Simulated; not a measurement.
# Cd2In4Te8, PBE: a self-consistent calculation at fixed positions

Program: an electronic-structure code (development build), plane waves with its own PAW datasets. The cell is a slab in vacuum. It was generated, and needn't be a real material.

## Input

Lengths are in Å, energies in eV and positions fractional. Keys for the starting density, mixing and convergence are left out.

```yaml
crystal:
  lattice:
    - [7.704193, 0.0, 0.0]
    - [3.098095, 6.020599, 0.0]
    - [0.0, 0.0, 26.14227315]
  atoms:
    - { symbol: Cd, position: [0.180934, 0.900022, 0.3926172] }
    - { symbol: Cd, position: [0.539543, 0.707728, 0.5931548] }
    - { symbol: In, position: [0.337796, 0.33706, 0.49146395] }
    - { symbol: In, position: [0.70986, 0.174555, 0.69699953] }
    - { symbol: In, position: [0.686902, 0.638434, 0.43388415] }
    - { symbol: In, position: [0.111203, 0.4169, 0.63452321] }
    - { symbol: Te, position: [0.006983, 0.196627, 0.46412978] }
    - { symbol: Te, position: [0.414771, 0.993964, 0.66520045] }
    - { symbol: Te, position: [0.450336, 0.486717, 0.41066145] }
    - { symbol: Te, position: [0.83795, 0.323368, 0.60430003] }
    - { symbol: Te, position: [0.857866, 0.802399, 0.35622015] }
    - { symbol: Te, position: [0.218391, 0.61833, 0.5728494] }
    - { symbol: Te, position: [0.264276, 0.090671, 0.30300048] }
    - { symbol: Te, position: [0.659511, 0.948864, 0.50271895] }
kpoints:
  mp_grid: { grid: [3, 3, 1], shift: [0.0, 0.0, 0.0] }
magnetization:
  spin_polarized: false
scf:
  occupations: { method: fermi_dirac }
hamiltonian:
  pseudopotentials: { kind: paw }
  xc: pbe
basis:
  ecutwfc: 420
```

## Result

- Free energy: -94738.0089 eV per cell, -6767.0006 eV per atom (its zero depends on the PAW datasets)
- Energy extrapolated to zero smearing: -94737.8546 eV per cell
- Valence electrons: 220
- k-points at the start of the run: 5
- Spin: not polarised

Electrons near each atom are the smooth valence density's integral over a sphere (radii in Å: Cd 1.40, In 1.40, Te 1.40). The spheres may overlap, only waves up to 11 Å⁻¹ are summed, and the values aren't ionic charges.

| Atom | Electrons |
|---|---|
| Cd 1 | 18.82 |
| Cd 2 | 18.86 |
| In 3 | 11.51 |
| In 4 | 11.29 |
| In 5 | 11.53 |
| In 6 | 11.60 |
| Te 7 | 14.09 |
| Te 8 | 14.18 |
| Te 9 | 14.27 |
| Te 10 | 14.23 |
| Te 11 | 13.95 |
| Te 12 | 14.26 |
| Te 13 | 13.89 |
| Te 14 | 14.16 |

Long-wave Fourier components of the smooth valence density, as its integral over the cell times exp(-iG·r), in electrons:

| h k l | d, Å | Re | Im |
|---|---|---|---|
| 0 0 1 | 26.142 | -164 | 5.53 |
| 0 0 2 | 13.071 | 47.6 | -4.49 |
| 0 0 3 | 8.714 | 34.9 | -4.00 |
| 1 0 0 | 6.850 | -15.8 | -12.7 |
| 1 0 1 | 6.627 | -4.55 | -8.18 |
| 1 0 -1 | 6.627 | 27.9 | 22.5 |
| 0 0 4 | 6.536 | -45.7 | 14.2 |
| 1 1 0 | 6.119 | -3.91 | -23.3 |
| 1 0 2 | 6.068 | 4.96 | 20.1 |
| 1 0 -2 | 6.068 | -14.7 | -12.4 |
| 0 1 0 | 6.021 | 10.1 | 4.63 |
| 1 1 1 | 5.958 | -1.38 | 11.7 |
| 1 1 -1 | 5.958 | -0.85 | 19.7 |
| 0 1 1 | 5.867 | 19.6 | -23.9 |

This state isn't known to be the ground state.
